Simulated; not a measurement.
# HoSi2Au2, a composed functional: a self-consistent calculation at fixed positions

Program: an electronic-structure code (development build), plane waves with its own PAW datasets. The cell is a known structure type with other elements put in, at an estimated volume. It was generated, and needn't be a real material.

## Input

Lengths are in Å, energies in eV and positions fractional. Keys for the starting density, mixing and convergence are left out.

```yaml
crystal:
  lattice:
    - [0.0, 4.178947, 0.0]
    - [4.178947, 0.0, 0.0]
    - [2.089473, 2.089473, -5.005626]
  atoms:
    - { symbol: Ho, position: [0.0, 0.0, 0.0] }
    - { symbol: Si, position: [0.39, 0.39, 0.22] }
    - { symbol: Si, position: [0.61, 0.61, 0.78] }
    - { symbol: Au, position: [0.75, 0.25, 0.5] }
    - { symbol: Au, position: [0.25, 0.75, 0.5] }
kpoints:
  mp_grid: { grid: [5, 5, 4], shift: [0.0, 0.0, 0.0] }
magnetization:
  spin_polarized: false
scf:
  occupations: { method: fermi_dirac }
  lower_state_search: "off"
hamiltonian:
  pseudopotentials: { kind: paw }
  xc: { exchange: { rpw86: 0.4, b88: 0.6 }, correlation: lda }
basis:
  ecutwfc: 420
```

## Result

- Free energy: -39351.9449 eV per cell, -7870.3890 eV per atom (its zero depends on the PAW datasets)
- Energy extrapolated to zero smearing: -39351.6296 eV per cell
- Valence electrons: 67
- k-points at the start of the run: 33
- Spin: not polarised

Electrons near each atom are the smooth valence density's integral over a sphere (radii in Å: Ho 1.40, Si 1.40, Au 1.40). The spheres may overlap, only waves up to 11 Å⁻¹ are summed, and the values aren't ionic charges.

| Atom | Electrons |
|---|---|
| Ho 1 | 19.01 |
| Si 2 | 3.84 |
| Si 3 | 3.84 |
| Au 4 | 18.17 |
| Au 5 | 18.17 |

Long-wave Fourier components of the smooth valence density, as its integral over the cell times exp(-iG·r), in electrons:

| h k l | d, Å | Re | Im |
|---|---|---|---|
| 0 0 1 | 5.006 | -13.1 | 0.00 |
| 0 1 1 | 3.857 | 12.8 | 0.00 |
| 1 0 1 | 3.857 | 12.8 | 0.00 |
| 0 1 0 | 3.857 | 12.8 | 0.00 |
| 1 0 0 | 3.857 | 12.8 | 0.00 |
| 1 1 1 | 2.955 | -7.57 | 0.00 |
| 1 -1 0 | 2.955 | -7.57 | 0.00 |
| 0 1 -1 | 2.608 | 12.9 | 0.00 |
| 1 0 -1 | 2.608 | 12.9 | 0.00 |
| 0 1 2 | 2.608 | 12.9 | 0.00 |
| 1 0 2 | 2.608 | 12.9 | 0.00 |
| 1 1 0 | 2.545 | 32.2 | 0.00 |
| 1 -1 1 | 2.545 | 32.2 | 0.00 |
| 1 -1 -1 | 2.545 | 32.2 | 0.00 |

This state isn't known to be the ground state.
